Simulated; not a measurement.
# Na3BBr, PBE: a self-consistent calculation at fixed positions

Program: an electronic-structure code (development build), plane waves with its own PAW datasets. The cell is disordered. It was generated, and needn't be a real material.

## Input

Lengths are in Å, energies in eV and positions fractional. Keys for the starting density, mixing and convergence are left out.

```yaml
crystal:
  lattice:
    - [4.739776, -0.703726, 0.256446]
    - [-0.212832, 5.076898, 0.480487]
    - [0.157634, -0.406352, 4.196816]
  atoms:
    - { symbol: Na, position: [0.613906, 0.195502, 0.789236] }
    - { symbol: Na, position: [0.054007, 0.110381, 0.259952] }
    - { symbol: Na, position: [0.480394, 0.747364, 0.26876] }
    - { symbol: B, position: [0.930751, 0.627031, 0.418207] }
    - { symbol: Br, position: [0.168139, 0.450637, 0.755926] }
kpoints:
  mp_grid: { grid: [4, 4, 4], shift: [0.5, 0.5, 0.5] }
magnetization:
  spin_polarized: false
scf:
  occupations: { method: fermi_dirac }
  lower_state_search: "off"
hamiltonian:
  pseudopotentials: { kind: paw }
  xc: pbe
basis:
  ecutwfc: 420
```

## Result

- Free energy: -7395.5860 eV per cell, -1479.1172 eV per atom (its zero depends on the PAW datasets)
- Energy extrapolated to zero smearing: -7395.5441 eV per cell
- Valence electrons: 37
- k-points at the start of the run: 32
- Spin: not polarised

Electrons near each atom are the smooth valence density's integral over a sphere (radii in Å: Na 1.40, B 1.15, Br 1.40). The spheres may overlap, only waves up to 11 Å⁻¹ are summed, and the values aren't ionic charges.

| Atom | Electrons |
|---|---|
| Na 1 | 8.37 |
| Na 2 | 8.46 |
| Na 3 | 8.44 |
| B 4 | 2.34 |
| Br 5 | 6.22 |

Long-wave Fourier components of the smooth valence density, as its integral over the cell times exp(-iG·r), in electrons:

| h k l | d, Å | Re | Im |
|---|---|---|---|
| 0 1 0 | 5.018 | 2.03 | -4.39 |
| 1 0 0 | 4.692 | -1.75 | -1.67 |
| 0 0 1 | 4.196 | -1.24 | -4.35 |
| 1 -1 0 | 3.790 | -1.63 | 8.22 |
| 1 0 1 | 3.305 | -6.21 | -3.24 |
| 0 1 1 | 3.244 | 11.2 | -8.53 |
| 0 1 -1 | 3.195 | -9.20 | 2.35 |
| 1 1 0 | 3.152 | 3.45 | -3.68 |
| 1 0 -1 | 2.976 | 2.74 | 4.48 |
| 1 -1 1 | 2.921 | 7.05 | -11.7 |
| 1 -1 -1 | 2.715 | -10.1 | 10.2 |
| 1 1 1 | 2.624 | -17.5 | -0.73 |
| 0 2 0 | 2.509 | -8.37 | -9.69 |
| 1 1 -1 | 2.428 | 18.3 | 4.91 |

This state isn't known to be the ground state.
